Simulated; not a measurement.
# Fe4As4S4, LDA with spin-orbit coupling: a self-consistent calculation at fixed positions

Program: an electronic-structure code (development build), plane waves with its own PAW datasets. The cell is strained, with displaced atoms. It was generated, and needn't be a real material.

## Input

Lengths are in Å, energies in eV and positions fractional. Keys for the starting density, mixing and convergence are left out.

```yaml
crystal:
  lattice:
    - [5.921114, -0.097642, 0.047719]
    - [-0.096392, 5.610831, -0.008931]
    - [-2.208794, 0.028718, 5.385357]
  atoms:
    - { symbol: Fe, position: [0.275286, 0.99119, 0.27439] }
    - { symbol: Fe, position: [0.714242, 0.040104, 0.7194] }
    - { symbol: Fe, position: [0.27477, 0.462317, 0.758622] }
    - { symbol: Fe, position: [0.728499, 0.484683, 0.232075] }
    - { symbol: As, position: [0.154596, 0.351982, 0.357344] }
    - { symbol: As, position: [0.844949, 0.662778, 0.675101] }
    - { symbol: As, position: [0.128998, 0.12203, 0.850344] }
    - { symbol: As, position: [0.859138, 0.874868, 0.138378] }
    - { symbol: S, position: [0.347741, 0.61857, 0.184809] }
    - { symbol: S, position: [0.657887, 0.389661, 0.846305] }
    - { symbol: S, position: [0.351464, 0.870447, 0.704849] }
    - { symbol: S, position: [0.679049, 0.147953, 0.362956] }
kpoints:
  mp_grid: { grid: [4, 3, 4], shift: [0.0, 0.5, 0.5] }
magnetization:
  noncollinear: true
  spin_orbit: true
scf:
  occupations: { method: fermi_dirac, width: 0.0881 }
hamiltonian:
  pseudopotentials: { kind: paw_fr }
  xc: lda
basis:
  ecutwfc: 420
```

## Result

- Free energy: -40258.8847 eV per cell, -3354.9071 eV per atom (its zero depends on the PAW datasets)
- Energy extrapolated to zero smearing: -40258.8119 eV per cell
- Valence electrons: 148
- k-points at the start of the run: 24
- Spin: spinor wavefunctions, with every site's spin moment under 0.01 μB

Electrons near each atom are the smooth valence density's integral over a sphere (radii in Å: Fe 1.40, As 1.40, S 1.32). The spheres may overlap, only waves up to 11 Å⁻¹ are summed, and the values aren't ionic charges.

| Atom | Electrons |
|---|---|
| Fe 1 | 16.20 |
| Fe 2 | 16.64 |
| Fe 3 | 16.29 |
| Fe 4 | 16.37 |
| As 5 | 14.37 |
| As 6 | 14.14 |
| As 7 | 14.40 |
| As 8 | 14.13 |
| S 9 | 5.43 |
| S 10 | 5.67 |
| S 11 | 5.40 |
| S 12 | 5.66 |

Long-wave Fourier components of the smooth valence density, as its integral over the cell times exp(-iG·r), in electrons:

| h k l | d, Å | Re | Im |
|---|---|---|---|
| 0 1 0 | 5.609 | 3.02 | -6.90 |
| 1 0 0 | 5.494 | 12.3 | 1.02 |
| 0 0 1 | 5.403 | -0.35 | 2.41 |
| 1 0 -1 | 4.861 | 4.77 | 2.30 |
| 1 -1 0 | 3.990 | 20.5 | -0.81 |
| 0 1 -1 | 3.896 | 4.21 | 1.70 |
| 0 1 1 | 3.886 | 7.94 | 4.02 |
| 1 1 0 | 3.863 | -14.2 | 0.69 |
| 1 -1 -1 | 3.721 | 36.5 | -6.10 |
| 1 1 -1 | 3.627 | 38.9 | 1.24 |
| 1 0 1 | 3.289 | 0.79 | 1.79 |
| 2 0 -1 | 2.928 | 2.43 | 0.77 |
| 1 0 -2 | 2.886 | -30.8 | -0.95 |
| 1 -1 1 | 2.864 | -9.57 | -0.65 |

This state isn't known to be the ground state.
